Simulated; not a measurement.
# Zn2AuCu, a composed functional: a self-consistent calculation at fixed positions

Program: an electronic-structure code (development build), plane waves with its own PAW datasets. The cell is disordered. It was generated, and needn't be a real material.

## Input

Lengths are in Å, energies in eV and positions fractional. Keys for the starting density, mixing and convergence are left out.

```yaml
crystal:
  lattice:
    - [4.508516, -0.212298, 0.134378]
    - [-0.314214, 4.298967, 0.412258]
    - [-0.640626, -0.339593, 3.232166]
  atoms:
    - { symbol: Zn, position: [0.145524, 0.946131, 0.600403] }
    - { symbol: Zn, position: [0.742874, 0.500742, 0.511257] }
    - { symbol: Au, position: [0.199257, 0.468096, 0.129038] }
    - { symbol: Cu, position: [0.654124, 0.013192, 0.064908] }
kpoints:
  mp_grid: { grid: [4, 4, 6], shift: [0.0, 0.5, 0.0] }
magnetization:
  spin_polarized: false
scf:
  occupations: { method: fermi_dirac, width: 0.0831 }
  lower_state_search: "off"
hamiltonian:
  pseudopotentials: { kind: paw }
  xc:
    exchange: { pbe: { weight: 1.0, kappa: 0.475, mu: 0.2621 } }
    correlation: pbesol
basis:
  ecutwfc: 420
```

## Result

- Free energy: -26514.3280 eV per cell, -6628.5820 eV per atom (its zero depends on the PAW datasets)
- Energy extrapolated to zero smearing: -26514.3096 eV per cell
- Valence electrons: 62
- k-points at the start of the run: 48
- Spin: not polarised

Electrons near each atom are the smooth valence density's integral over a sphere (radii in Å: Zn 1.40, Au 1.40, Cu 1.40). The spheres may overlap, only waves up to 11 Å⁻¹ are summed, and the values aren't ionic charges.

| Atom | Electrons |
|---|---|
| Zn 1 | 11.34 |
| Zn 2 | 11.38 |
| Au 3 | 17.94 |
| Cu 4 | 18.39 |

Long-wave Fourier components of the smooth valence density, as its integral over the cell times exp(-iG·r), in electrons:

| h k l | d, Å | Re | Im |
|---|---|---|---|
| 1 0 0 | 4.427 | 0.92 | 1.50 |
| 0 1 0 | 4.300 | 1.36 | -0.99 |
| 1 -1 0 | 3.283 | -7.88 | 7.02 |
| 0 0 1 | 3.270 | 6.60 | -9.31 |
| 1 1 0 | 2.919 | -5.52 | 9.61 |
| 1 0 -1 | 2.857 | -8.89 | -3.07 |
| 0 1 -1 | 2.620 | 10.8 | -10.2 |
| 0 1 1 | 2.586 | 3.96 | 1.04 |
| 1 -1 -1 | 2.453 | -26.1 | 23.4 |
| 1 0 1 | 2.450 | -7.35 | 4.51 |
| 1 1 -1 | 2.313 | -26.5 | 16.3 |
| 2 0 0 | 2.214 | -19.6 | -23.6 |
| 1 -1 1 | 2.201 | 4.11 | 31.4 |
| 0 2 0 | 2.150 | 31.1 | 5.24 |

This state isn't known to be the ground state.
